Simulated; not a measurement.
# RbO2Pr, r2SCAN +U: a self-consistent calculation at fixed positions

Program: an electronic-structure code (development build), plane waves with its own PAW datasets. The cell is a known structure type with other elements put in, at an estimated volume. It was generated, and needn't be a real material.

## Input

Lengths are in Å, energies in eV and positions fractional. Keys for the starting density, mixing and convergence are left out.

```yaml
crystal:
  lattice:
    - [1.845925, 3.197233, 0.0]
    - [-1.845925, 3.197233, 0.0]
    - [0.0, -2.131486, 6.305223]
  atoms:
    - { symbol: Rb, position: [0.0, 0.0, 0.0] }
    - { symbol: O, position: [0.23, 0.23, 0.69] }
    - { symbol: O, position: [0.77, 0.77, 0.31] }
    - { symbol: Pr, position: [0.5, 0.5, 0.5] }
kpoints:
  mp_grid: { grid: [6, 6, 3], shift: [0.5, 0.5, 0.0] }
magnetization:
  spin_polarized: false
scf:
  occupations: { method: fermi_dirac }
hamiltonian:
  pseudopotentials: { kind: paw }
  xc: r2scan
  hubbard:
    projectors: all-electron-ortho-atomic
    sites: [{ species: Pr, l: f, u: 6.55, j: 0.98 }]
basis:
  ecutwfc: 500
```

## Result

- Free energy: -11366.7159 eV per cell, -2841.6790 eV per atom (its zero depends on the PAW datasets)
- Energy extrapolated to zero smearing: -11366.7159 eV per cell
- Valence electrons: 34
- k-points at the start of the run: 33
- Spin: not polarised

Electrons near each atom are the smooth valence density's integral over a sphere (radii in Å: Rb 1.40, O 0.95, Pr 1.40). The spheres may overlap, only waves up to 11 Å⁻¹ are summed, and the values aren't ionic charges.

| Atom | Electrons |
|---|---|
| Rb 1 | 7.52 |
| O 2 | 5.67 |
| O 3 | 5.67 |
| Pr 4 | 10.40 |

Eigenvalues of the Hubbard occupation matrices (for one spin):

- Pr 4 4f: 0.01 0.01 0.01 0.03 0.03 0.04 0.99

Long-wave Fourier components of the smooth valence density, as its integral over the cell times exp(-iG·r), in electrons:

| h k l | d, Å | Re | Im |
|---|---|---|---|
| 0 0 1 | 6.305 | -7.36 | 0.00 |
| 0 0 2 | 3.153 | 3.50 | 0.00 |
| 1 0 0 | 3.152 | -0.31 | 0.00 |
| 1 1 -1 | 3.152 | -0.31 | 0.00 |
| 0 1 0 | 3.152 | -0.31 | 0.00 |
| 1 0 -1 | 3.029 | 0.91 | 0.00 |
| 1 1 0 | 3.029 | 0.91 | 0.00 |
| 0 1 -1 | 3.029 | 0.91 | 0.00 |
| 1 0 1 | 2.649 | 15.5 | 0.00 |
| 1 1 -2 | 2.649 | 15.5 | 0.00 |
| 0 1 1 | 2.649 | 15.5 | 0.00 |
| 1 0 -2 | 2.442 | 3.53 | 0.00 |
| 1 1 1 | 2.442 | 3.53 | 0.00 |
| 0 1 -2 | 2.442 | 3.53 | 0.00 |

This state isn't known to be the ground state.
